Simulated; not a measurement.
# Hg2Li4Pd2NiSnTi, r2SCAN +U: a self-consistent calculation at fixed positions

Program: an electronic-structure code (development build), plane waves with its own PAW datasets. The cell is a stack of two films. It was generated, and needn't be a real material.

## Input

Lengths are in Å, energies in eV and positions fractional. Keys for the starting density, mixing and convergence are left out.

```yaml
crystal:
  lattice:
    - [4.433005, 0.154044, 0.049837]
    - [-2.083097, 3.636924, -0.017791]
    - [0.132061, 0.02181, 11.129128]
  atoms:
    - { symbol: Hg, position: [0.804928, 0.702533, 0.29081] }
    - { symbol: Hg, position: [0.175891, 0.413408, 0.606696] }
    - { symbol: Li, position: [0.769538, 0.705331, 0.022555] }
    - { symbol: Li, position: [0.173709, 0.383286, 0.37689] }
    - { symbol: Li, position: [0.198821, 0.379616, 0.136008] }
    - { symbol: Li, position: [0.480699, 0.079518, 0.450089] }
    - { symbol: Pd, position: [0.485915, 0.022572, 0.235391] }
    - { symbol: Pd, position: [0.814156, 0.762823, 0.538368] }
    - { symbol: Ni, position: [0.317964, 0.521915, 0.892044] }
    - { symbol: Sn, position: [0.927588, 0.851927, 0.812604] }
    - { symbol: Ti, position: [0.560465, 0.085977, 0.757116] }
kpoints:
  mp_grid: { grid: [5, 5, 2], shift: [0.0, 0.5, 0.0] }
magnetization:
  spin_polarized: false
scf:
  occupations: { method: fermi_dirac }
  lower_state_search: "off"
hamiltonian:
  pseudopotentials: { kind: paw }
  xc: r2scan
  hubbard:
    projectors: all-electron-ortho-atomic
    sites:
      - { species: Ni, l: d, u: 6.23, j: 0.47 }
      - { species: Pd, l: d, u: 1.9, j: 0.79 }
      - { species: Ti, l: d, u: 5.45, j: 0.54 }
basis:
  ecutwfc: 500
```

## Result

- Free energy: -56828.7743 eV per cell, -5166.2522 eV per atom (its zero depends on the PAW datasets)
- Energy extrapolated to zero smearing: -56828.7080 eV per cell
- Valence electrons: 132
- k-points at the start of the run: 26
- Spin: not polarised

Electrons near each atom are the smooth valence density's integral over a sphere (radii in Å: Hg 1.40, Li 1.40, Pd 1.40, Ni 1.38, Sn 1.40, Ti 1.40). The spheres may overlap, only waves up to 11 Å⁻¹ are summed, and the values aren't ionic charges.

| Atom | Electrons |
|---|---|
| Hg 1 | 18.87 |
| Hg 2 | 18.83 |
| Li 3 | 2.77 |
| Li 4 | 2.96 |
| Li 5 | 2.69 |
| Li 6 | 2.98 |
| Pd 7 | 17.50 |
| Pd 8 | 17.46 |
| Ni 9 | 17.70 |
| Sn 10 | 12.72 |
| Ti 11 | 10.90 |

Eigenvalues of the Hubbard occupation matrices (for one spin):

- Pd 7 4d: 0.96 0.96 0.97 0.98 0.98
- Pd 8 4d: 0.95 0.96 0.97 0.97 0.97
- Ni 9 3d: 0.90 0.92 0.93 0.94 0.95
- Ti 11 3d: 0.09 0.12 0.16 0.27 0.75

Long-wave Fourier components of the smooth valence density, as its integral over the cell times exp(-iG·r), in electrons:

| h k l | d, Å | Re | Im |
|---|---|---|---|
| 0 0 1 | 11.127 | -16.0 | 9.56 |
| 0 0 2 | 5.564 | -23.3 | 7.78 |
| 1 0 0 | 3.923 | -2.34 | 3.84 |
| 1 0 1 | 3.725 | 3.40 | -2.32 |
| 0 0 3 | 3.709 | -14.0 | 41.8 |
| 0 1 0 | 3.707 | -5.89 | 21.6 |
| 1 -1 0 | 3.686 | 18.6 | 8.97 |
| 1 0 -1 | 3.675 | -28.8 | -21.6 |
| 0 1 1 | 3.520 | 6.16 | -14.9 |
| 1 -1 1 | 3.518 | -27.6 | 11.4 |
| 0 1 -1 | 3.514 | -6.86 | 8.14 |
| 1 -1 -1 | 3.481 | 12.9 | -2.73 |
| 1 0 2 | 3.239 | 10.4 | -14.2 |
| 1 0 -2 | 3.174 | 14.7 | -3.26 |

This state isn't known to be the ground state.
